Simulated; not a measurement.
# BiNaF6, PBE: a self-consistent calculation at fixed positions

Program: an electronic-structure code (development build), plane waves with its own PAW datasets. The cell is strained, with displaced atoms. It was generated, and needn't be a real material.

## Input

Lengths are in Å, energies in eV and positions fractional. Keys for the starting density, mixing and convergence are left out.

```yaml
crystal:
  lattice:
    - [5.323782, -0.013366, -0.039179]
    - [-2.673466, 4.74196, 0.041735]
    - [-0.028491, -3.133216, 5.0098]
  atoms:
    - { symbol: Bi, position: [0.025736, 0.000175, 0.056371] }
    - { symbol: Na, position: [0.483801, 0.988582, 0.479647] }
    - { symbol: F, position: [0.395432, 0.197664, 0.207566] }
    - { symbol: F, position: [0.069162, 0.442293, 0.263754] }
    - { symbol: F, position: [0.809697, 0.835261, 0.202871] }
    - { symbol: F, position: [0.553357, 0.803062, 0.7403] }
    - { symbol: F, position: [0.943451, 0.556624, 0.78204] }
    - { symbol: F, position: [0.210098, 0.19097, 0.796301] }
kpoints:
  mp_grid: { grid: [4, 5, 4], shift: [0.5, 0.0, 0.5] }
magnetization:
  spin_polarized: false
scf:
  occupations: { method: fermi_dirac }
  lower_state_search: "off"
hamiltonian:
  pseudopotentials: { kind: paw }
  xc: pbe
basis:
  ecutwfc: 420
```

## Result

- Free energy: -18726.9582 eV per cell, -2340.8698 eV per atom (its zero depends on the PAW datasets)
- Energy extrapolated to zero smearing: -18726.9582 eV per cell
- Valence electrons: 66
- k-points at the start of the run: 40
- Spin: not polarised

Electrons near each atom are the smooth valence density's integral over a sphere (radii in Å: Bi 1.40, Na 1.40, F 0.96). The spheres may overlap, only waves up to 11 Å⁻¹ are summed, and the values aren't ionic charges.

| Atom | Electrons |
|---|---|
| Bi 1 | 14.87 |
| Na 2 | 8.22 |
| F 3 | 6.95 |
| F 4 | 6.70 |
| F 5 | 7.07 |
| F 6 | 6.59 |
| F 7 | 6.69 |
| F 8 | 6.62 |

Long-wave Fourier components of the smooth valence density, as the integral over the cell of the density times exp(-iG·r), in electrons:

| h k l | d, Å | Re | Im |
|---|---|---|---|
| 0 0 1 | 5.024 | 8.57 | -4.31 |
| 0 1 -1 | 4.505 | 9.07 | 3.10 |
| 1 -1 0 | 4.465 | 8.09 | -0.75 |
| 1 0 0 | 4.417 | 7.30 | -4.92 |
| 0 1 0 | 4.026 | 14.8 | 0.04 |
| 1 0 -1 | 3.960 | 16.8 | 2.89 |
| 1 -1 1 | 3.927 | 17.2 | -8.62 |
| 1 -1 -1 | 2.953 | 18.7 | 0.03 |
| 0 1 -2 | 2.935 | 11.7 | 8.02 |
| 1 0 1 | 2.911 | 14.4 | -4.20 |
| 1 -2 1 | 2.721 | -3.50 | -2.09 |
| 1 1 -1 | 2.709 | -4.38 | 2.83 |
| 2 -1 0 | 2.662 | 4.47 | -3.03 |
| 0 1 1 | 2.554 | -3.16 | -5.19 |

This state isn't known to be the ground state.
